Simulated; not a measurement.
# Sc3GeB, a composed functional: a self-consistent calculation at fixed positions

Program: an electronic-structure code (development build), plane waves with its own PAW datasets. The cell is a known structure type with other elements put in, at an estimated volume, with no exact symmetry. It was generated, and needn't be a real material.

## Input

Lengths are in Å, energies in eV and positions fractional. Keys for the starting density, mixing and convergence are left out.

```yaml
crystal:
  lattice:
    - [4.43726329, -0.08898929, 0.02380459]
    - [-0.08898929, 4.32190874, -0.08917574]
    - [0.02380459, -0.08917574, 4.40024979]
  atoms:
    - { symbol: Sc, position: [0.991228, 0.478334, 0.474196] }
    - { symbol: Sc, position: [0.515216, 0.008825, 0.48514] }
    - { symbol: Sc, position: [0.477067, 0.504471, 0.037824] }
    - { symbol: Ge, position: [0.007293, 0.965437, 0.987154] }
    - { symbol: B, position: [0.505132, 0.522325, 0.505532] }
kpoints:
  mp_grid: { grid: [4, 4, 4], shift: [0.0, 0.0, 0.0] }
magnetization:
  spin_polarized: false
scf:
  occupations: { method: fermi_dirac }
  lower_state_search: "off"
hamiltonian:
  pseudopotentials: { kind: paw }
  xc: { exchange: { slater: 0.83, rpw86: 0.17 }, correlation: lyp }
basis:
  ecutwfc: 420
```

## Result

- Free energy: -10603.5566 eV per cell, -2120.7113 eV per atom (its zero depends on the PAW datasets)
- Energy extrapolated to zero smearing: -10603.5284 eV per cell
- Valence electrons: 50
- k-points at the start of the run: 36
- Spin: not polarised

Electrons near each atom are the smooth valence density's integral over a sphere (radii in Å: Sc 1.40, Ge 1.40, B 1.15). The spheres may overlap, only waves up to 11 Å⁻¹ are summed, and the values aren't ionic charges.

| Atom | Electrons |
|---|---|
| Sc 1 | 9.87 |
| Sc 2 | 9.95 |
| Sc 3 | 9.93 |
| Ge 4 | 12.94 |
| B 5 | 3.26 |

Long-wave Fourier components of the smooth valence density, as its integral over the cell times exp(-iG·r), in electrons:

| h k l | d, Å | Re | Im |
|---|---|---|---|
| 1 0 0 | 4.434 | 1.12 | -0.40 |
| 0 0 1 | 4.397 | 0.91 | -3.07 |
| 0 1 0 | 4.317 | 0.87 | 1.50 |
| 1 -1 0 | 3.157 | 4.73 | -0.51 |
| 0 1 -1 | 3.145 | 5.24 | 0.57 |
| 1 0 1 | 3.137 | 5.31 | -0.54 |
| 1 0 -1 | 3.108 | 5.41 | -4.26 |
| 1 1 0 | 3.033 | 5.01 | 1.87 |
| 0 1 1 | 3.020 | 4.49 | 5.92 |
| 1 -1 1 | 2.610 | 24.2 | -1.33 |
| 1 1 -1 | 2.522 | 23.2 | 1.69 |
| 1 -1 -1 | 2.522 | 22.6 | -2.89 |
| 1 1 1 | 2.471 | 22.7 | 3.19 |
| 2 0 0 | 2.217 | 22.2 | 0.14 |

This state isn't known to be the ground state.
